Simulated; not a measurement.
# Ca2Mg4As4, PBE: a self-consistent calculation at fixed positions

Program: an electronic-structure code (development build), plane waves with its own PAW datasets. The cell is a slab in vacuum. It was generated, and needn't be a real material.

## Input

Lengths are in Å, energies in eV and positions fractional. Keys for the starting density, mixing and convergence are left out.

```yaml
crystal:
  lattice:
    - [4.413516, 0.0, 0.0]
    - [-0.018816, 7.262289, 0.0]
    - [0.0, 0.0, 21.52260078]
  atoms:
    - { symbol: Ca, position: [0.402845, 0.015087, 0.47046155] }
    - { symbol: Ca, position: [0.892807, 0.043537, 0.64773829] }
    - { symbol: Mg, position: [0.393322, 0.678689, 0.359939] }
    - { symbol: Mg, position: [0.952436, 0.636471, 0.53190197] }
    - { symbol: Mg, position: [0.862058, 0.373061, 0.41289525] }
    - { symbol: Mg, position: [0.425963, 0.361499, 0.59816797] }
    - { symbol: As, position: [0.474541, 0.249888, 0.35226171] }
    - { symbol: As, position: [0.91962, 0.239727, 0.54356757] }
    - { symbol: As, position: [0.855335, 0.725683, 0.41756702] }
    - { symbol: As, position: [0.355688, 0.728942, 0.59483178] }
kpoints:
  mp_grid: { grid: [4, 3, 1], shift: [0.5, 0.5, 0.0] }
magnetization:
  spin_polarized: false
scf:
  occupations: { method: fermi_dirac }
hamiltonian:
  pseudopotentials: { kind: paw }
  xc: pbe
basis:
  ecutwfc: 420
```

## Result

- Free energy: -30756.7077 eV per cell, -3075.6708 eV per atom (its zero depends on the PAW datasets)
- Energy extrapolated to zero smearing: -30756.6158 eV per cell
- Valence electrons: 120
- k-points at the start of the run: 6
- Spin: not polarised

Electrons near each atom are the smooth valence density's integral over a sphere (radii in Å: Ca 1.40, Mg 1.40, As 1.40). The spheres may overlap, only waves up to 11 Å⁻¹ are summed, and the values aren't ionic charges.

| Atom | Electrons |
|---|---|
| Ca 1 | 8.36 |
| Ca 2 | 8.41 |
| Mg 3 | 8.86 |
| Mg 4 | 9.07 |
| Mg 5 | 9.08 |
| Mg 6 | 8.93 |
| As 7 | 13.91 |
| As 8 | 14.16 |
| As 9 | 14.22 |
| As 10 | 14.06 |

Long-wave Fourier components of the smooth valence density, as its integral over the cell times exp(-iG·r), in electrons:

| h k l | d, Å | Re | Im |
|---|---|---|---|
| 0 0 1 | 21.523 | -96.6 | -6.03 |
| 0 0 2 | 10.761 | 41.9 | 4.89 |
| 0 1 0 | 7.262 | -8.43 | -1.89 |
| 0 0 3 | 7.174 | 10.7 | 4.06 |
| 0 1 1 | 6.881 | 6.34 | 6.63 |
| 0 1 -1 | 6.881 | 9.02 | -7.08 |
| 0 1 2 | 6.020 | -5.49 | -3.13 |
| 0 1 -2 | 6.020 | -4.05 | 10.4 |
| 0 0 4 | 5.381 | -35.8 | -14.5 |
| 0 1 3 | 5.104 | 4.82 | -4.07 |
| 0 1 -3 | 5.104 | -6.99 | -1.92 |
| 1 0 0 | 4.413 | -2.28 | 4.30 |
| 1 0 1 | 4.324 | 0.82 | 4.40 |
| 1 0 -1 | 4.324 | -7.03 | -14.6 |

This state isn't known to be the ground state.
